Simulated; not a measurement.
# Os2Si2Sm, PBE: a self-consistent calculation at fixed positions

Program: an electronic-structure code (development build), plane waves with its own PAW datasets. The cell matches entry 1538223 of the Crystallography Open Database, at 1.023 times its volume per atom.

## Input

Lengths are in Å, energies in eV and positions fractional. Keys for the starting density, mixing and convergence are left out.

```yaml
crystal:
  lattice:
    - [0.0, 4.180652, 0.0]
    - [4.180652, 0.0, 0.0]
    - [2.090326, 2.090326, -4.943528]
  atoms:
    - { symbol: Os, position: [0.75, 0.25, 0.5] }
    - { symbol: Os, position: [0.25, 0.75, 0.5] }
    - { symbol: Si, position: [0.375, 0.375, 0.25] }
    - { symbol: Si, position: [0.625, 0.625, 0.75] }
    - { symbol: Sm, position: [0.0, 0.0, 0.0] }
kpoints:
  mp_grid: { grid: [5, 5, 4], shift: [0.5, 0.5, 0.0] }
magnetization:
  spin_polarized: false
scf:
  occupations: { method: fermi_dirac }
  lower_state_search: "off"
hamiltonian:
  pseudopotentials: { kind: paw }
  xc: pbe
basis:
  ecutwfc: 420
```

## Result

- Free energy: -32284.1882 eV per cell, -6456.8376 eV per atom (its zero depends on the PAW datasets)
- Energy extrapolated to zero smearing: -32283.8152 eV per cell
- Valence electrons: 56
- k-points at the start of the run: 33
- Spin: not polarised

Electrons near each atom are the smooth valence density's integral over a sphere (radii in Å: Os 1.40, Si 1.40, Sm 1.40). The spheres may overlap, only waves up to 11 Å⁻¹ are summed, and the values aren't ionic charges.

| Atom | Electrons |
|---|---|
| Os 1 | 15.03 |
| Os 2 | 15.03 |
| Si 3 | 3.99 |
| Si 4 | 3.99 |
| Sm 5 | 13.70 |

Long-wave Fourier components of the smooth valence density, as its integral over the cell times exp(-iG·r), in electrons:

| h k l | d, Å | Re | Im |
|---|---|---|---|
| 0 0 1 | 4.944 | -13.4 | 0.00 |
| 0 1 0 | 3.851 | 8.03 | 0.00 |
| 0 1 1 | 3.851 | 8.03 | 0.00 |
| 1 0 0 | 3.851 | 8.03 | 0.00 |
| 1 0 1 | 3.851 | 8.03 | 0.00 |
| 1 1 1 | 2.956 | -7.34 | 0.00 |
| 1 -1 0 | 2.956 | -7.34 | 0.00 |
| 0 1 2 | 2.588 | 8.28 | 0.00 |
| 0 1 -1 | 2.588 | 8.28 | 0.00 |
| 1 0 2 | 2.588 | 8.28 | 0.00 |
| 1 0 -1 | 2.588 | 8.28 | 0.00 |
| 1 1 0 | 2.537 | 22.0 | 0.00 |
| 1 1 2 | 2.537 | 22.0 | 0.00 |
| 1 -1 1 | 2.537 | 22.0 | 0.00 |

This state isn't known to be the ground state.
